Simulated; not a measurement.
# Sm6In2, PBE: a self-consistent calculation at fixed positions

Program: an electronic-structure code (development build), plane waves with its own PAW datasets. The cell matches entry 1539139 of the Crystallography Open Database, at 0.993 times its volume per atom.

## Input

Lengths are in Å, energies in eV and positions fractional. Keys for the starting density, mixing and convergence are left out.

```yaml
crystal:
  lattice:
    - [4.88851175, 0.0, 0.0]
    - [0.0, 4.88851175, 0.0]
    - [0.0, 0.0, 9.77702349]
  atoms:
    - { symbol: Sm, position: [0.0, 0.5, 0.25] }
    - { symbol: Sm, position: [0.0, 0.5, 0.75] }
    - { symbol: Sm, position: [0.5, 0.0, 0.25] }
    - { symbol: Sm, position: [0.5, 0.0, 0.75] }
    - { symbol: Sm, position: [0.5, 0.5, 0.0] }
    - { symbol: Sm, position: [0.5, 0.5, 0.5] }
    - { symbol: In, position: [0.0, 0.0, 0.0] }
    - { symbol: In, position: [0.0, 0.0, 0.5] }
kpoints:
  mp_grid: { grid: [4, 4, 2], shift: [0.0, 0.0, 0.0] }
magnetization:
  spin_polarized: true
scf:
  occupations: { method: fermi_dirac }
hamiltonian:
  pseudopotentials: { kind: paw }
  xc: pbe
basis:
  ecutwfc: 420
```

## Result

- Free energy: -60665.3904 eV per cell, -7583.1738 eV per atom (its zero depends on the PAW datasets)
- Energy extrapolated to zero smearing: -60664.7556 eV per cell
- Valence electrons: 122
- k-points at the start of the run: 12
- Spin: collinear
- Total spin moment of the cell: about 37.8 μB

Electrons near each atom are the smooth valence density's integral over a sphere (radii in Å: Sm 1.40, In 1.40). The spheres may overlap, only waves up to 11 Å⁻¹ are summed, and the values aren't ionic charges. The spin moments are the program's own, from other spheres that don't overlap.

| Atom | Electrons | Spin moment, μB |
|---|---|---|
| Sm 1 | 13.84 | 5.96 |
| Sm 2 | 13.84 | 5.96 |
| Sm 3 | 13.84 | 5.96 |
| Sm 4 | 13.84 | 5.96 |
| Sm 5 | 13.84 | 5.96 |
| Sm 6 | 13.84 | 5.96 |
| In 7 | 11.53 | -0.03 |
| In 8 | 11.53 | -0.03 |

Long-wave Fourier components of the smooth valence density, as its integral over the cell times exp(-iG·r), in electrons:

| h k l | d, Å | Re | Im |
|---|---|---|---|
| 0 1 0 | 4.888 | -3.73 | 0.00 |
| 1 0 0 | 4.888 | -3.73 | 0.00 |
| 0 0 2 | 4.888 | -3.73 | 0.00 |
| 1 1 0 | 3.457 | -2.67 | 0.00 |
| 1 -1 0 | 3.457 | -2.67 | 0.00 |
| 0 1 2 | 3.457 | -2.67 | 0.00 |
| 0 1 -2 | 3.457 | -2.67 | 0.00 |
| 1 0 2 | 3.457 | -2.67 | 0.00 |
| 1 0 -2 | 3.457 | -2.67 | 0.00 |
| 1 1 2 | 2.822 | 63.4 | 0.00 |
| 1 1 -2 | 2.822 | 63.4 | 0.00 |
| 1 -1 2 | 2.822 | 63.4 | 0.00 |
| 1 -1 -2 | 2.822 | 63.4 | 0.00 |
| 0 2 0 | 2.444 | 54.2 | 0.00 |

This state isn't known to be the ground state. An open f shell has many self-consistent states, and a run often ends in a higher one.
